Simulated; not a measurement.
# RuF2, HSE06: a self-consistent calculation at fixed positions

Program: an electronic-structure code (development build), plane waves with its own PAW datasets. The cell is a known structure type with other elements put in, then strained and with its atoms displaced. It was generated, and needn't be a real material.

## Input

Lengths are in Å, energies in eV and positions fractional. Keys for the starting density, mixing and convergence are left out.

```yaml
crystal:
  lattice:
    - [-0.05993, 3.029711, 0.004937]
    - [2.561501, -1.56677, -0.006026]
    - [0.838983, 1.489232, -4.80855]
  atoms:
    - { symbol: Ru, position: [0.012772, 0.02107, 0.002602], spin: 2.0 }
    - { symbol: F, position: [0.483329, 0.747483, 0.76821] }
    - { symbol: F, position: [0.508878, 0.246686, 0.231564] }
kpoints:
  mp_grid: { grid: [5, 4, 2], shift: [0, 0, 0] }
magnetization:
  spin_polarized: true
scf:
  occupations: { method: gaussian, width: 0.0202 }
hamiltonian:
  pseudopotentials: { kind: paw }
  xc: hse06
basis:
  ecutwfc: 420
```

## Result

The hybrid ran on the mesh above. Its free energy and density were then corrected to a 7×7×4 mesh, by adding the change that a PBE run showed between the two meshes.

- Free energy: -7494.2790 eV per cell, -2498.0930 eV per atom (its zero depends on the PAW datasets)
- Valence electrons: 30
- k-points at the start of the run: 22
- Spin: collinear, with every site's spin moment under 0.01 μB

Electrons near each atom are the smooth valence density's integral over a sphere (radii in Å: Ru 1.40, F 0.96). The spheres may overlap, only waves up to 11 Å⁻¹ are summed, and the values aren't ionic charges.

| Atom | Electrons |
|---|---|
| Ru 1 | 15.46 |
| F 2 | 6.80 |
| F 3 | 6.81 |

Long-wave Fourier components of the smooth valence density, as its integral over the cell times exp(-iG·r), in electrons:

| h k l | d, Å | Re | Im |
|---|---|---|---|
| 0 0 1 | 4.810 | 14.2 | -0.20 |
| 1 -1 0 | 2.605 | 7.60 | 0.44 |
| 1 0 1 | 2.514 | 7.71 | -0.79 |
| 0 1 0 | 2.489 | 7.94 | -1.05 |
| 1 -1 1 | 2.479 | -1.66 | 0.22 |
| 1 0 0 | 2.407 | -1.75 | -0.86 |
| 0 0 2 | 2.405 | -1.41 | -0.27 |
| 0 1 1 | 2.392 | -1.80 | -1.32 |
| 1 -1 -1 | 2.140 | 14.8 | 0.49 |
| 1 0 2 | 2.085 | 14.4 | -0.49 |
| 0 1 -1 | 2.065 | 14.2 | -0.56 |
| 1 -1 2 | 1.944 | 4.55 | 0.10 |
| 1 0 -1 | 1.912 | 4.02 | -0.39 |
| 0 1 2 | 1.909 | 3.65 | -0.94 |

This state isn't known to be the ground state.
